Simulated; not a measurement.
# Ca6Cu2Si7Ag4O8C4, a composed functional: a self-consistent calculation at fixed positions

Program: an electronic-structure code (development build), plane waves with its own PAW datasets. The cell is a stack of two films. It was generated, and needn't be a real material.

## Input

Lengths are in Å, energies in eV and positions fractional. Keys for the starting density, mixing and convergence are left out.

```yaml
crystal:
  lattice:
    - [6.780637, -0.058624, 0.015669]
    - [0.298649, 10.587845, -0.017193]
    - [0.020817, -0.015173, 9.106455]
  atoms:
    - { symbol: Ca, position: [0.957695, 0.921269, 0.272283] }
    - { symbol: Ca, position: [0.461958, 0.907625, 0.138765] }
    - { symbol: Ca, position: [0.657935, 0.617002, 0.195913] }
    - { symbol: Ca, position: [0.770061, 0.222831, 0.260821] }
    - { symbol: Ca, position: [0.165344, 0.622212, 0.047887] }
    - { symbol: Ca, position: [0.252684, 0.204697, 0.381226] }
    - { symbol: Cu, position: [0.312134, 0.515141, 0.401617] }
    - { symbol: Cu, position: [0.096776, 0.306541, 0.052466] }
    - { symbol: Si, position: [0.277251, 0.74056, 0.397262] }
    - { symbol: Si, position: [0.118695, 0.099039, 0.05584] }
    - { symbol: Si, position: [0.640911, 0.806677, 0.491271] }
    - { symbol: Si, position: [0.579947, 0.037452, 0.481976] }
    - { symbol: Si, position: [0.996964, 0.425333, 0.300012] }
    - { symbol: Si, position: [0.43601, 0.385107, 0.140806] }
    - { symbol: Si, position: [0.614474, 0.418387, 0.49186] }
    - { symbol: Ag, position: [0.275399, 0.880706, 0.695197] }
    - { symbol: Ag, position: [0.770481, 0.098171, 0.845787] }
    - { symbol: Ag, position: [0.288577, 0.552651, 0.699939] }
    - { symbol: Ag, position: [0.77064, 0.404361, 0.847288] }
    - { symbol: O, position: [0.567517, 0.869773, 0.835469] }
    - { symbol: O, position: [0.063853, 0.100011, 0.716104] }
    - { symbol: O, position: [0.994113, 0.631385, 0.886376] }
    - { symbol: O, position: [0.474536, 0.347373, 0.641395] }
    - { symbol: O, position: [0.605235, 0.644339, 0.766763] }
    - { symbol: O, position: [0.08463, 0.361995, 0.746418] }
    - { symbol: O, position: [0.946233, 0.876479, 0.934922] }
    - { symbol: O, position: [0.451048, 0.104913, 0.612032] }
    - { symbol: C, position: [0.655879, 0.752085, 0.822977] }
    - { symbol: C, position: [0.151123, 0.213535, 0.727168] }
    - { symbol: C, position: [0.889493, 0.758245, 0.893372] }
    - { symbol: C, position: [0.358247, 0.231434, 0.644993] }
kpoints:
  mp_grid: { grid: [3, 2, 2], shift: [0.0, 0.0, 0.0] }
magnetization:
  spin_polarized: false
scf:
  occupations: { method: fermi_dirac }
  lower_state_search: "off"
hamiltonian:
  pseudopotentials: { kind: paw }
  xc: { exchange: rpbe, correlation: pbe }
basis:
  ecutwfc: 420
```

## Result

- Free energy: -64599.4489 eV per cell, -2083.8532 eV per atom (its zero depends on the PAW datasets)
- Energy extrapolated to zero smearing: -64599.2158 eV per cell
- Valence electrons: 266
- k-points at the start of the run: 8
- Spin: not polarised

Electrons near each atom are the smooth valence density's integral over a sphere (radii in Å: Ca 1.40, Cu 1.40, Si 1.40, Ag 1.40, O 0.95, C 1.06). The spheres may overlap, only waves up to 11 Å⁻¹ are summed, and the values aren't ionic charges.

| Atom | Electrons |
|---|---|
| Ca 1 | 8.40 |
| Ca 2 | 8.35 |
| Ca 3 | 8.40 |
| Ca 4 | 8.52 |
| Ca 5 | 8.86 |
| Ca 6 | 8.47 |
| Cu 7 | 18.52 |
| Cu 8 | 18.44 |
| Si 9 | 2.99 |
| Si 10 | 3.11 |
| Si 11 | 2.96 |
| Si 12 | 4.13 |
| Si 13 | 3.10 |
| Si 14 | 2.96 |
| Si 15 | 3.30 |
| Ag 16 | 17.79 |
| Ag 17 | 17.80 |
| Ag 18 | 17.81 |
| Ag 19 | 17.78 |
| O 20 | 5.75 |
| O 21 | 5.76 |
| O 22 | 5.75 |
| O 23 | 5.75 |
| O 24 | 5.82 |
| O 25 | 5.50 |
| O 26 | 5.72 |
| O 27 | 5.87 |
| C 28 | 4.82 |
| C 29 | 4.23 |
| C 30 | 4.31 |
| C 31 | 4.25 |

Long-wave Fourier components of the smooth valence density, as its integral over the cell times exp(-iG·r), in electrons:

| h k l | d, Å | Re | Im |
|---|---|---|---|
| 0 1 0 | 10.590 | -19.7 | -14.7 |
| 0 0 1 | 9.106 | 17.1 | 43.3 |
| 0 1 -1 | 6.916 | 7.15 | -6.45 |
| 0 1 1 | 6.893 | -0.24 | 4.19 |
| 1 0 0 | 6.779 | 2.24 | -27.1 |
| 1 1 0 | 5.761 | 11.0 | 0.92 |
| 1 -1 0 | 5.660 | -3.73 | 41.1 |
| 1 0 1 | 5.450 | 37.2 | 33.0 |
| 1 0 -1 | 5.426 | 42.7 | 41.7 |
| 0 2 0 | 5.295 | 11.5 | 8.60 |
| 1 1 1 | 4.873 | -6.14 | -8.21 |
| 1 1 -1 | 4.864 | -20.2 | -29.2 |
| 1 -1 1 | 4.819 | -7.28 | -11.5 |
| 1 -1 -1 | 4.795 | -17.5 | 26.3 |

This state isn't known to be the ground state.
